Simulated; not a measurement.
# TmSi2, LDA: a self-consistent calculation at fixed positions

Program: an electronic-structure code (development build), plane waves with its own PAW datasets. The cell is a known structure type with other elements put in, at an estimated volume. It was generated, and needn't be a real material.

## Input

Lengths are in Å, energies in eV and positions fractional. Keys for the starting density, mixing and convergence are left out.

```yaml
crystal:
  lattice:
    - [1.98661532, 3.44091703, 0.0]
    - [-1.98661532, 3.44091703, 0.0]
    - [0.0, 0.0, 3.96362349]
  atoms:
    - { symbol: Tm, position: [0.0, 0.0, 0.0], spin: 2, spin_axis: [1.0, 0.0, 0.0] }
    - { symbol: Si, position: [0.3333, 0.3334, 0.5] }
    - { symbol: Si, position: [0.6666, 0.6667, 0.5] }
kpoints:
  mp_grid: { grid: [5, 5, 5], shift: [0.0, 0.0, 0.5] }
magnetization:
  noncollinear: true
  spin_orbit: false
  spin_spiral: { q: [0.0, 0.0, 0.0] }
scf:
  occupations: { method: fermi_dirac, width: 0.036 }
hamiltonian:
  pseudopotentials: { kind: paw }
  xc: lda
basis:
  ecutwfc: 420
```

## Result

- Free energy: -13901.3948 eV per cell, -4633.7983 eV per atom (its zero depends on the PAW datasets)
- Energy extrapolated to zero smearing: -13901.3669 eV per cell
- Valence electrons: 31
- k-points at the start of the run: 27
- Spin: spinor wavefunctions

Electrons near each atom are the smooth valence density's integral over a sphere (radii in Å: Tm 1.40, Si 1.40). The spheres may overlap, only waves up to 11 Å⁻¹ are summed, and the values aren't ionic charges. The spin moments are the program's own, under a smooth weight round each atom that overlaps its neighbours', so an atom can show some of a neighbour's spin and they needn't add up to the total. Each is in the spiral's frame at its atom.

| Atom | Electrons | Spin moment (x, y, z), μB |
|---|---|---|
| Tm 1 | 20.98 | 1.12, 0.00, 0.00 |
| Si 2 | 3.73 | -0.02, 0.00, 0.00 |
| Si 3 | 3.73 | -0.02, 0.00, 0.00 |

Long-wave Fourier components of the smooth valence density, as its integral over the cell times exp(-iG·r), in electrons:

| h k l | d, Å | Re | Im |
|---|---|---|---|
| 0 0 1 | 3.964 | 14.2 | 0.00 |
| 0 1 0 | 3.441 | 15.4 | 0.00 |
| 1 0 0 | 3.441 | 15.4 | 0.00 |
| 1 1 0 | 3.441 | 15.4 | 0.00 |
| 0 1 1 | 2.598 | 15.0 | 0.00 |
| 0 1 -1 | 2.598 | 15.0 | 0.00 |
| 1 0 1 | 2.598 | 15.0 | 0.00 |
| 1 0 -1 | 2.598 | 15.0 | 0.00 |
| 1 1 1 | 2.598 | 15.0 | 0.00 |
| 1 1 -1 | 2.598 | 15.0 | 0.00 |
| 1 -1 0 | 1.987 | 11.5 | 0.00 |
| 1 2 0 | 1.987 | 11.5 | 0.00 |
| 2 1 0 | 1.987 | 11.5 | 0.00 |
| 0 0 2 | 1.982 | 11.5 | 0.00 |

This state isn't known to be the ground state. An open f shell has many self-consistent states, and a run often ends in a higher one.
